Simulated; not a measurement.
# In2Mo6Au2, LDA: a self-consistent calculation at fixed positions

Program: an electronic-structure code (development build), plane waves with its own PAW datasets. The cell is a known structure type with other elements put in, at an estimated volume. It was generated, and needn't be a real material.

## Input

Lengths are in Å, energies in eV and positions fractional. Keys for the starting density, mixing and convergence are left out.

```yaml
crystal:
  lattice:
    - [4.42407898, 0.0, 0.0]
    - [0.0, 8.84815797, 0.0]
    - [0.0, 0.0, 4.42407898]
  atoms:
    - { symbol: In, position: [0.0, 0.0, 0.0] }
    - { symbol: In, position: [0.0, 0.5, 0.0] }
    - { symbol: Mo, position: [0.0, 0.25, 0.5] }
    - { symbol: Mo, position: [0.0, 0.75, 0.5] }
    - { symbol: Mo, position: [0.5, 0.0, 0.5] }
    - { symbol: Mo, position: [0.5, 0.5, 0.5] }
    - { symbol: Mo, position: [0.5, 0.25, 0.0] }
    - { symbol: Mo, position: [0.5, 0.75, 0.0] }
    - { symbol: Au, position: [0.5, 0.25, 0.5] }
    - { symbol: Au, position: [0.5, 0.75, 0.5] }
kpoints:
  mp_grid: { grid: [4, 2, 4], shift: [0.0, 0.0, 0.0] }
magnetization:
  spin_polarized: true
  magnetic_field: -4.83
scf:
  occupations: { method: methfessel_paxton, width: 0.1029 }
hamiltonian:
  pseudopotentials: { kind: paw }
  xc: lda
basis:
  ecutwfc: 420
```

## Result

- Free energy: -65675.1213 eV per cell, -6567.5121 eV per atom (its zero depends on the PAW datasets)
- Energy extrapolated to zero smearing: -65675.1242 eV per cell
- Valence electrons: 148
- k-points at the start of the run: 12
- Spin: collinear, with every site's spin moment under 0.01 μB

Electrons near each atom are the smooth valence density's integral over a sphere (radii in Å: In 1.40, Mo 1.40, Au 1.40). The spheres may overlap, only waves up to 11 Å⁻¹ are summed, and the values aren't ionic charges.

| Atom | Electrons |
|---|---|
| In 1 | 11.52 |
| In 2 | 11.52 |
| Mo 3 | 13.24 |
| Mo 4 | 13.24 |
| Mo 5 | 13.24 |
| Mo 6 | 13.24 |
| Mo 7 | 13.24 |
| Mo 8 | 13.24 |
| Au 9 | 19.98 |
| Au 10 | 19.98 |

Long-wave Fourier components of the smooth valence density, as its integral over the cell times exp(-iG·r), in electrons:

| h k l | d, Å | Re | Im |
|---|---|---|---|
| 0 2 0 | 4.424 | -31.0 | 0.00 |
| 0 0 1 | 4.424 | -31.0 | 0.00 |
| 1 0 0 | 4.424 | -31.0 | 0.00 |
| 0 2 1 | 3.128 | 23.6 | 0.00 |
| 0 2 -1 | 3.128 | 23.6 | 0.00 |
| 1 2 0 | 3.128 | 23.6 | 0.00 |
| 1 -2 0 | 3.128 | 23.6 | 0.00 |
| 1 0 1 | 3.128 | 23.6 | 0.00 |
| 1 0 -1 | 3.128 | 23.6 | 0.00 |
| 1 2 1 | 2.554 | 31.4 | 0.00 |
| 1 2 -1 | 2.554 | 31.4 | 0.00 |
| 1 -2 1 | 2.554 | 31.4 | 0.00 |
| 1 -2 -1 | 2.554 | 31.4 | 0.00 |
| 0 4 0 | 2.212 | 58.2 | 0.00 |

This state isn't known to be the ground state.
